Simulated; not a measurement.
# O16W4Zn4, r2SCAN: a self-consistent calculation at fixed positions

Program: an electronic-structure code (development build), plane waves with its own PAW datasets. The cell is a known structure type with other elements put in, at an estimated volume. It was generated, and needn't be a real material.

## Input

Lengths are in Å, energies in eV and positions fractional. Keys for the starting density, mixing and convergence are left out.

```yaml
crystal:
  lattice:
    - [4.844045, 5.899511, 0.0]
    - [4.844045, -5.899511, 0.0]
    - [0.0, 0.0, 5.136256]
  atoms:
    - { symbol: O, position: [0.31485, 0.93915, 0.3939] }
    - { symbol: O, position: [0.81485, 0.43915, 0.3939] }
    - { symbol: O, position: [0.06085, 0.68515, 0.1061] }
    - { symbol: O, position: [0.56085, 0.18515, 0.1061] }
    - { symbol: O, position: [0.18515, 0.56085, 0.6061] }
    - { symbol: O, position: [0.68515, 0.06085, 0.6061] }
    - { symbol: O, position: [0.43915, 0.81485, 0.8939] }
    - { symbol: O, position: [0.93915, 0.31485, 0.8939] }
    - { symbol: W, position: [0.08865, 0.91135, 0.25], spin: 1.0 }
    - { symbol: W, position: [0.58865, 0.41135, 0.25], spin: 1.0 }
    - { symbol: W, position: [0.41135, 0.58865, 0.75], spin: 1.0 }
    - { symbol: W, position: [0.91135, 0.08865, 0.75], spin: 1.0 }
    - { symbol: O, position: [0.1628, 0.0548, 0.9321] }
    - { symbol: O, position: [0.6628, 0.5548, 0.9321] }
    - { symbol: O, position: [0.4452, 0.3372, 0.5679] }
    - { symbol: O, position: [0.9452, 0.8372, 0.5679] }
    - { symbol: O, position: [0.3372, 0.4452, 0.0679] }
    - { symbol: O, position: [0.8372, 0.9452, 0.0679] }
    - { symbol: O, position: [0.0548, 0.1628, 0.4321] }
    - { symbol: O, position: [0.5548, 0.6628, 0.4321] }
    - { symbol: Zn, position: [0.0856, 0.4144, 0.25] }
    - { symbol: Zn, position: [0.5856, 0.9144, 0.25] }
    - { symbol: Zn, position: [0.4144, 0.0856, 0.75] }
    - { symbol: Zn, position: [0.9144, 0.5856, 0.75] }
kpoints:
  mp_grid: { grid: [3, 3, 4], shift: [0.0, 0.0, 0.0] }
magnetization:
  spin_polarized: true
scf:
  occupations: { method: gaussian, width: 0.011 }
hamiltonian:
  pseudopotentials: { kind: paw }
  xc: r2scan
basis:
  ecutwfc: 500
```

## Result

- Free energy: -63996.6530 eV per cell, -2666.5272 eV per atom (its zero depends on the PAW datasets)
- Energy extrapolated to zero smearing: -63996.6530 eV per cell
- Valence electrons: 200
- k-points at the start of the run: 14
- Spin: collinear, with every site's spin moment under 0.01 μB

Electrons near each atom are the smooth valence density's integral over a sphere (radii in Å: O 0.95, W 1.40, Zn 1.40). The spheres may overlap, only waves up to 11 Å⁻¹ are summed, and the values aren't ionic charges.

| Atom | Electrons |
|---|---|
| O 1 | 5.72 |
| O 2 | 5.72 |
| O 3 | 5.72 |
| O 4 | 5.72 |
| O 5 | 5.72 |
| O 6 | 5.72 |
| O 7 | 5.72 |
| O 8 | 5.72 |
| W 9 | 12.96 |
| W 10 | 12.96 |
| W 11 | 12.96 |
| W 12 | 12.96 |
| O 13 | 5.73 |
| O 14 | 5.73 |
| O 15 | 5.73 |
| O 16 | 5.73 |
| O 17 | 5.73 |
| O 18 | 5.73 |
| O 19 | 5.73 |
| O 20 | 5.73 |
| Zn 21 | 11.09 |
| Zn 22 | 11.09 |
| Zn 23 | 11.09 |
| Zn 24 | 11.09 |

Long-wave Fourier components of the smooth valence density, as its integral over the cell times exp(-iG·r), in electrons:

| h k l | d, Å | Re | Im |
|---|---|---|---|
| 1 -1 0 | 5.899 | 2.86 | 0.00 |
| 1 1 0 | 4.844 | 8.44 | 0.00 |
| 1 -1 1 | 3.874 | -6.12 | 0.00 |
| 1 -1 -1 | 3.874 | 6.12 | 0.00 |
| 0 2 0 | 3.744 | 39.6 | 0.00 |
| 2 0 0 | 3.744 | 39.6 | 0.00 |
| 0 2 1 | 3.025 | 53.0 | 0.00 |
| 0 2 -1 | 3.025 | -52.4 | 0.00 |
| 2 0 1 | 3.025 | -53.0 | 0.00 |
| 2 0 -1 | 3.025 | 52.4 | 0.00 |
| 2 -2 0 | 2.950 | -27.5 | 0.00 |
| 0 0 2 | 2.568 | -25.7 | 0.00 |
| 2 -2 1 | 2.558 | -11.7 | 0.00 |
| 2 -2 -1 | 2.558 | 11.7 | 0.00 |

This state isn't known to be the ground state.
